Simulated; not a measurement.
# Sb3Ti2Cu, HSE06: a self-consistent calculation at fixed positions

Program: an electronic-structure code (development build), plane waves with its own PAW datasets. The cell is strained, with displaced atoms. It was generated, and needn't be a real material.

## Input

Lengths are in Å, energies in eV and positions fractional. Keys for the starting density, mixing and convergence are left out.

```yaml
crystal:
  lattice:
    - [3.959796, -0.009919, 0.008042]
    - [-0.009919, 3.946536, 0.010839]
    - [0.017717, 0.02388, 8.85024]
  atoms:
    - { symbol: Sb, position: [0.092905, 0.518574, 0.380967] }
    - { symbol: Sb, position: [0.402092, 0.026069, 0.622538] }
    - { symbol: Ti, position: [0.057684, 0.437616, 0.713549], spin: 1.0 }
    - { symbol: Ti, position: [0.461347, 0.983906, 0.316325], spin: -1.0 }
    - { symbol: Sb, position: [0.524364, 0.550799, 0.990411] }
    - { symbol: Cu, position: [0.962776, 0.020267, 0.99737], spin: 1.0 }
kpoints:
  mp_grid: { grid: [5, 5, 2], shift: [0, 0, 0] }
magnetization:
  spin_polarized: true
scf:
  occupations: { method: fermi_dirac }
hamiltonian:
  pseudopotentials: { kind: paw }
  xc: hse06
basis:
  ecutwfc: 420
```

## Result

- Free energy: -31086.7024 eV per cell, -5181.1171 eV per atom (its zero depends on the PAW datasets)
- Energy extrapolated to zero smearing: -31086.6574 eV per cell
- Valence electrons: 88
- k-points at the start of the run: 26
- Spin: collinear
- Total spin moment of the cell: about -1.6 μB

Electrons near each atom are the smooth valence density's integral over a sphere (radii in Å: Sb 1.40, Ti 1.40, Cu 1.40). The spheres may overlap, only waves up to 11 Å⁻¹ are summed, and the values aren't ionic charges. The spin moments are the program's own, from other spheres that don't overlap.

| Atom | Electrons | Spin moment, μB |
|---|---|---|
| Sb 1 | 13.34 | 0.04 |
| Sb 2 | 13.45 | 0.01 |
| Ti 3 | 10.88 | -0.36 |
| Ti 4 | 10.85 | -0.81 |
| Sb 5 | 13.05 | 0.00 |
| Cu 6 | 18.35 | 0.00 |

Long-wave Fourier components of the smooth valence density, as its integral over the cell times exp(-iG·r), in electrons:

| h k l | d, Å | Re | Im |
|---|---|---|---|
| 0 0 1 | 8.850 | 4.96 | 2.03 |
| 0 0 2 | 4.425 | 14.8 | 4.72 |
| 1 0 0 | 3.960 | 4.97 | -12.1 |
| 0 1 0 | 3.946 | 6.39 | -1.62 |
| 1 0 1 | 3.620 | 7.66 | 17.9 |
| 0 1 1 | 3.612 | 10.2 | 0.64 |
| 1 0 -1 | 3.609 | 5.31 | 12.3 |
| 0 1 -1 | 3.597 | -1.17 | 3.18 |
| 1 0 2 | 2.957 | 4.18 | 13.5 |
| 0 1 2 | 2.953 | 2.37 | -6.72 |
| 0 0 3 | 2.950 | 45.8 | -1.37 |
| 1 0 -2 | 2.945 | 4.87 | 1.98 |
| 0 1 -2 | 2.937 | 11.4 | 12.4 |
| 1 -1 0 | 2.802 | -3.62 | 8.00 |

This state isn't known to be the ground state.
